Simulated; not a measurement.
# F6BaC, r2SCAN: a self-consistent calculation at fixed positions

Program: an electronic-structure code (development build), plane waves with its own PAW datasets. The cell is a known structure type with other elements put in, then strained and with its atoms displaced. It was generated, and needn't be a real material.

## Input

Lengths are in Å, energies in eV and positions fractional. Keys for the starting density, mixing and convergence are left out.

```yaml
crystal:
  lattice:
    - [4.582042, 0.021029, 0.010851]
    - [-0.524034, 4.563891, -0.005041]
    - [-0.537057, -0.622571, 4.492185]
  atoms:
    - { symbol: F, position: [0.273228, 0.282909, 0.858619] }
    - { symbol: F, position: [0.852765, 0.270046, 0.273895] }
    - { symbol: F, position: [0.268282, 0.859764, 0.264324] }
    - { symbol: F, position: [0.716409, 0.731225, 0.145276] }
    - { symbol: F, position: [0.729212, 0.145611, 0.724806] }
    - { symbol: F, position: [0.124871, 0.71869, 0.735843] }
    - { symbol: Ba, position: [0.508213, 0.496899, 0.50457] }
    - { symbol: C, position: [0.996869, 0.004678, 0.988474] }
kpoints:
  mp_grid: { grid: [4, 4, 4], shift: [0.5, 0.5, 0.0] }
magnetization:
  spin_polarized: false
scf:
  occupations: { method: fermi_dirac, width: 0.0317 }
  lower_state_search: "off"
hamiltonian:
  pseudopotentials: { kind: paw }
  xc: r2scan
basis:
  ecutwfc: 500
```

## Result

- Free energy: -11067.4703 eV per cell, -1383.4338 eV per atom (its zero depends on the PAW datasets)
- Energy extrapolated to zero smearing: -11067.4703 eV per cell
- Valence electrons: 56
- k-points at the start of the run: 32
- Spin: not polarised

Electrons near each atom are the smooth valence density's integral over a sphere (radii in Å: F 0.96, Ba 1.40, C 1.06). The spheres may overlap, only waves up to 11 Å⁻¹ are summed, and the values aren't ionic charges.

| Atom | Electrons |
|---|---|
| F 1 | 6.63 |
| F 2 | 6.64 |
| F 3 | 6.61 |
| F 4 | 6.63 |
| F 5 | 6.64 |
| F 6 | 6.62 |
| Ba 7 | 7.54 |
| C 8 | 2.85 |

Long-wave Fourier components of the smooth valence density, as its integral over the cell times exp(-iG·r), in electrons:

| h k l | d, Å | Re | Im |
|---|---|---|---|
| 0 1 0 | 4.523 | 0.57 | -0.28 |
| 1 0 0 | 4.515 | 1.26 | 0.86 |
| 0 0 1 | 4.493 | 1.57 | 0.20 |
| 0 1 -1 | 3.432 | -2.15 | 1.60 |
| 1 -1 0 | 3.417 | -1.84 | 0.08 |
| 1 0 -1 | 3.417 | -1.87 | -1.89 |
| 1 1 0 | 3.012 | 9.52 | 0.63 |
| 1 0 1 | 2.994 | 9.12 | -0.12 |
| 0 1 1 | 2.989 | 9.64 | -0.29 |
| 1 1 -1 | 2.739 | 8.70 | 0.57 |
| 1 -1 1 | 2.726 | 7.33 | 0.68 |
| 1 -1 -1 | 2.714 | 6.97 | 0.28 |
| 1 1 1 | 2.317 | -23.2 | -0.38 |
| 0 2 0 | 2.261 | -16.0 | 0.20 |

This state isn't known to be the ground state.
